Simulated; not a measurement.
# LuCo2Pt4, a composed functional: a self-consistent calculation at fixed positions

Program: an electronic-structure code (development build), plane waves with its own PAW datasets. The cell is a known structure type with other elements put in, at an estimated volume. It was generated, and needn't be a real material.

## Input

Lengths are in Å, energies in eV and positions fractional. Keys for the starting density, mixing and convergence are left out.

```yaml
crystal:
  lattice:
    - [3.924139, 0.0, 0.0]
    - [-1.962069, 3.398407, 0.0]
    - [0.0, -2.265601, 9.610947]
  atoms:
    - { symbol: Lu, position: [0.0, 0.0, 0.0] }
    - { symbol: Co, position: [0.21518, 0.43036, 0.64554] }
    - { symbol: Co, position: [0.78482, 0.56964, 0.35446] }
    - { symbol: Pt, position: [0.1281, 0.2562, 0.3843] }
    - { symbol: Pt, position: [0.8719, 0.7438, 0.6157] }
    - { symbol: Pt, position: [0.2926, 0.5852, 0.8778] }
    - { symbol: Pt, position: [0.7074, 0.4148, 0.1222] }
kpoints:
  mp_grid: { grid: [4, 4, 1], shift: [0, 0, 0] }
magnetization:
  spin_polarized: false
scf:
  occupations: { method: fermi_dirac, width: 0.0657 }
hamiltonian:
  pseudopotentials: { kind: paw }
  xc:
    exchange: pbe
    correlation: pbe
    exx: { coeff: 0.227, omega: 0.161 }
basis:
  ecutwfc: 420
```

## Result

The hybrid ran on the mesh above. Its free energy and density were then corrected to a 5×5×2 mesh, by adding the change that a PBE run showed between the two meshes.

- Free energy: -75074.8636 eV per cell, -10724.9805 eV per atom (its zero depends on the PAW datasets)
- Valence electrons: 131
- k-points at the start of the run: 7
- Spin: not polarised

Electrons near each atom are the smooth valence density's integral over a sphere (radii in Å: Lu 1.40, Co 1.39, Pt 1.40). The spheres may overlap, only waves up to 11 Å⁻¹ are summed, and the values aren't ionic charges.

| Atom | Electrons |
|---|---|
| Lu 1 | 23.49 |
| Co 2 | 17.44 |
| Co 3 | 17.44 |
| Pt 4 | 17.11 |
| Pt 5 | 17.11 |
| Pt 6 | 17.31 |
| Pt 7 | 17.31 |

Long-wave Fourier components of the smooth valence density, as its integral over the cell times exp(-iG·r), in electrons:

| h k l | d, Å | Re | Im |
|---|---|---|---|
| 0 0 1 | 9.611 | 2.89 | 0.00 |
| 0 0 2 | 4.806 | 17.9 | 0.00 |
| 0 1 -1 | 3.375 | 34.2 | 0.00 |
| 1 0 0 | 3.375 | 34.2 | 0.00 |
| 1 -1 0 | 3.375 | 34.2 | 0.00 |
| 0 1 0 | 3.308 | -27.0 | 0.00 |
| 1 0 -1 | 3.308 | -27.0 | 0.00 |
| 1 -1 1 | 3.308 | -27.0 | 0.00 |
| 0 0 3 | 3.204 | 39.5 | 0.00 |
| 0 1 -2 | 3.074 | 22.3 | 0.00 |
| 1 0 1 | 3.074 | 22.4 | 0.00 |
| 1 -1 -1 | 3.074 | 22.4 | 0.00 |
| 0 1 1 | 2.928 | 4.92 | 0.00 |
| 1 0 -2 | 2.928 | 4.91 | 0.00 |

This state isn't known to be the ground state.
